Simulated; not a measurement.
# Pu2N2, r2SCAN +U: a self-consistent calculation at fixed positions

Program: an electronic-structure code (development build), plane waves with its own PAW datasets. The cell is a known structure type with other elements put in, at an estimated volume. It was generated, and needn't be a real material.

## Input

Lengths are in Å, energies in eV and positions fractional. Keys for the starting density, mixing and convergence are left out.

```yaml
crystal:
  lattice:
    - [2.52548337, 2.52548337, 0.0]
    - [-2.52548337, 2.52548337, 0.0]
    - [0.0, 0.0, 5.05096673]
  atoms:
    - { symbol: Pu, position: [0.0, 0.0, 0.0], spin: 5.0 }
    - { symbol: Pu, position: [0.5, 0.5, 0.5], spin: 5.0 }
    - { symbol: "N", position: [0.0, 0.0, 0.5] }
    - { symbol: "N", position: [0.5, 0.5, 0.0] }
kpoints:
  mp_grid: { grid: [5, 5, 4], shift: [0.0, 0.0, 0.0] }
magnetization:
  spin_polarized: true
scf:
  occupations: { method: fermi_dirac, width: 0.0122 }
hamiltonian:
  pseudopotentials: { kind: paw }
  xc: r2scan
  hubbard:
    projectors: all-electron-ortho-atomic
    sites: [{ species: Pu, l: f, u_eff: 5.32 }]
basis:
  ecutwfc: 500
```

## Result

- Free energy: -30930.6023 eV per cell, -7732.6506 eV per atom (its zero depends on the PAW datasets)
- Energy extrapolated to zero smearing: -30930.6021 eV per cell
- Valence electrons: 42
- k-points at the start of the run: 51 (the crystal's symmetry wasn't imposed)
- Spin: collinear
- Total spin moment of the cell: about 9.9 μB

Electrons near each atom are the smooth valence density's integral over a sphere (radii in Å: Pu 1.40, N 1.02). The spheres may overlap, only waves up to 11 Å⁻¹ are summed, and the values aren't ionic charges. The spin moments are the program's own, from other spheres that don't overlap.

| Atom | Electrons | Spin moment, μB |
|---|---|---|
| Pu 1 | 13.29 | 4.55 |
| Pu 2 | 13.29 | 4.55 |
| N 3 | 4.87 | -0.23 |
| N 4 | 4.87 | -0.23 |

Long-wave Fourier components of the smooth valence density, as the integral over the cell of the density times exp(-iG·r), in electrons:

| h k l | d, Å | Re | Im |
|---|---|---|---|
| 0 1 1 | 2.916 | 7.51 | 0.00 |
| 0 1 -1 | 2.916 | 7.51 | 0.00 |
| 1 0 1 | 2.916 | 7.51 | 0.00 |
| 1 0 -1 | 2.916 | 7.51 | 0.00 |
| 1 1 0 | 2.526 | 17.6 | 0.00 |
| 1 -1 0 | 2.526 | 17.6 | 0.00 |
| 0 0 2 | 2.526 | 17.5 | 0.00 |
| 1 1 1 | 2.259 | -0.03 | 0.00 |
| 1 1 -1 | 2.259 | -0.03 | 0.00 |
| 1 -1 1 | 2.259 | 0.03 | 0.00 |
| 1 -1 -1 | 2.259 | 0.03 | 0.00 |
| 0 2 0 | 1.786 | 8.14 | 0.00 |
| 2 0 0 | 1.786 | 8.14 | 0.00 |
| 1 1 2 | 1.786 | 8.17 | 0.00 |

This state isn't known to be the ground state. An open f shell has many self-consistent states, and a run often ends in a higher one.
